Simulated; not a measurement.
# Au2I8Li2, LDA: a self-consistent calculation at fixed positions

Program: an electronic-structure code (development build), plane waves with its own PAW datasets. The cell is a crystal's, with a point defect. It was generated, and needn't be a real material.

## Input

Lengths are in Å, energies in eV and positions fractional. Keys for the starting density, mixing and convergence are left out.

```yaml
crystal:
  lattice:
    - [11.459966, 0.076873, 6.055054]
    - [0.05052, 4.327092, -0.040098]
    - [-3.755861, -0.099138, 6.109662]
  atoms:
    - { symbol: Au, position: [0.117159, 0.937577, 0.310902] }
    - { symbol: I, position: [0.399684, 0.440441, 0.190933] }
    - { symbol: I, position: [0.879582, 0.952056, 0.728582] }
    - { symbol: I, position: [0.610368, 0.501211, 0.791243] }
    - { symbol: Au, position: [0.003521, 0.01147, 0.996026] }
    - { symbol: I, position: [0.506256, 0.530807, 0.498014] }
    - { symbol: I, position: [0.151367, 0.340384, 0.807099] }
    - { symbol: I, position: [0.381712, 0.879912, 0.650195] }
    - { symbol: I, position: [0.846688, 0.647301, 0.154083] }
    - { symbol: I, position: [0.636147, 0.166347, 0.345057] }
    - { symbol: Li, position: [0.002002, 0.494309, 0.505045] }
    - { symbol: Li, position: [0.516771, 0.004339, 0.010274] }
kpoints:
  mp_grid: { grid: [2, 4, 3], shift: [0.5, 0.5, 0.0] }
magnetization:
  spin_polarized: false
scf:
  occupations: { method: fermi_dirac, width: 0.0211 }
  lower_state_search: "off"
hamiltonian:
  pseudopotentials: { kind: paw }
  xc: lda
basis:
  ecutwfc: 420
```

## Result

- Free energy: -84977.4176 eV per cell, -7081.4515 eV per atom (its zero depends on the PAW datasets)
- Energy extrapolated to zero smearing: -84977.4176 eV per cell
- Valence electrons: 180
- k-points at the start of the run: 12
- Spin: not polarised

Electrons near each atom are the smooth valence density's integral over a sphere (radii in Å: Au 1.40, I 1.40, Li 1.40). The spheres may overlap, only waves up to 11 Å⁻¹ are summed, and the values aren't ionic charges.

| Atom | Electrons |
|---|---|
| Au 1 | 17.68 |
| I 2 | 15.23 |
| I 3 | 15.19 |
| I 4 | 15.29 |
| Au 5 | 17.85 |
| I 6 | 15.58 |
| I 7 | 15.00 |
| I 8 | 15.23 |
| I 9 | 14.98 |
| I 10 | 15.21 |
| Li 11 | 2.38 |
| Li 12 | 2.53 |

Long-wave Fourier components of the smooth valence density, as the integral over the cell of the density times exp(-iG·r), in electrons:

| h k l | d, Å | Re | Im |
|---|---|---|---|
| 1 0 0 | 12.933 | -2.06 | 1.59 |
| 0 0 1 | 7.155 | -0.42 | 1.17 |
| 2 0 0 | 6.467 | 35.5 | -4.96 |
| 1 0 -1 | 6.440 | 32.2 | 3.32 |
| 1 0 1 | 6.095 | 33.3 | 4.00 |
| 2 0 -1 | 4.960 | 2.14 | 7.32 |
| 2 0 1 | 4.650 | -2.81 | 7.65 |
| 0 1 0 | 4.326 | 4.62 | 3.21 |
| 3 0 0 | 4.311 | -10.8 | -5.65 |
| 1 1 0 | 4.115 | 36.6 | 2.88 |
| 1 -1 0 | 4.090 | 45.4 | -12.0 |
| 3 0 -1 | 3.803 | 29.3 | 3.06 |
| 0 1 -1 | 3.747 | 1.63 | -4.77 |
| 0 1 1 | 3.658 | 0.35 | -3.75 |

This state isn't known to be the ground state.
